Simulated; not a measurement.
# Ir4Mo2, BLYP: a self-consistent calculation at fixed positions

Program: an electronic-structure code (development build), plane waves with its own PAW datasets. The cell is a known structure type with other elements put in, then strained and with its atoms displaced. It was generated, and needn't be a real material.

## Input

Lengths are in Å, energies in eV and positions fractional. Keys for the starting density, mixing and convergence are left out.

```yaml
crystal:
  lattice:
    - [-0.004422, 3.406166, 3.366556]
    - [3.401473, -0.05749, 3.419624]
    - [3.339265, 3.397026, 0.004718]
  atoms:
    - { symbol: Ir, position: [0.635604, 0.63025, 0.625984] }
    - { symbol: Ir, position: [0.118856, 0.607277, 0.633366] }
    - { symbol: Ir, position: [0.618045, 0.63859, 0.137483] }
    - { symbol: Ir, position: [0.62163, 0.158815, 0.620091] }
    - { symbol: Mo, position: [0.982076, 0.996468, 0.031145] }
    - { symbol: Mo, position: [0.25311, 0.235791, 0.24976] }
kpoints:
  mp_grid: { grid: [5, 5, 5], shift: [0.0, 0.0, 0.5] }
magnetization:
  spin_polarized: false
scf:
  occupations: { method: gaussian, width: 0.1011 }
  lower_state_search: "off"
hamiltonian:
  pseudopotentials: { kind: paw }
  xc: blyp
basis:
  ecutwfc: 420
```

## Result

- Free energy: -57773.9775 eV per cell, -9628.9962 eV per atom (its zero depends on the PAW datasets)
- Energy extrapolated to zero smearing: -57773.9627 eV per cell
- Valence electrons: 96
- k-points at the start of the run: 63
- Spin: not polarised

Electrons near each atom are the smooth valence density's integral over a sphere (radii in Å: Ir 1.40, Mo 1.40). The spheres may overlap, only waves up to 11 Å⁻¹ are summed, and the values aren't ionic charges.

| Atom | Electrons |
|---|---|
| Ir 1 | 17.25 |
| Ir 2 | 17.23 |
| Ir 3 | 17.23 |
| Ir 4 | 17.17 |
| Mo 5 | 12.90 |
| Mo 6 | 12.91 |

Long-wave Fourier components of the smooth valence density, as its integral over the cell times exp(-iG·r), in electrons:

| h k l | d, Å | Re | Im |
|---|---|---|---|
| 0 1 0 | 3.990 | -8.70 | 6.27 |
| 1 0 0 | 3.907 | -7.51 | 9.04 |
| 1 1 1 | 3.901 | -8.84 | -7.39 |
| 0 0 1 | 3.893 | -8.22 | 5.27 |
| 1 0 1 | 3.430 | 0.29 | -0.54 |
| 1 1 0 | 3.390 | -1.18 | 0.30 |
| 0 1 1 | 3.372 | 3.94 | -2.62 |
| 1 -1 0 | 2.428 | 11.9 | -0.62 |
| 0 1 -1 | 2.428 | 11.8 | 4.86 |
| 1 2 1 | 2.411 | 11.9 | 4.68 |
| 2 1 1 | 2.394 | 11.6 | -0.76 |
| 1 1 2 | 2.381 | 11.4 | 0.68 |
| 1 0 -1 | 2.371 | 11.2 | -0.52 |
| 1 -1 1 | 2.085 | 13.7 | -12.7 |

This state isn't known to be the ground state.
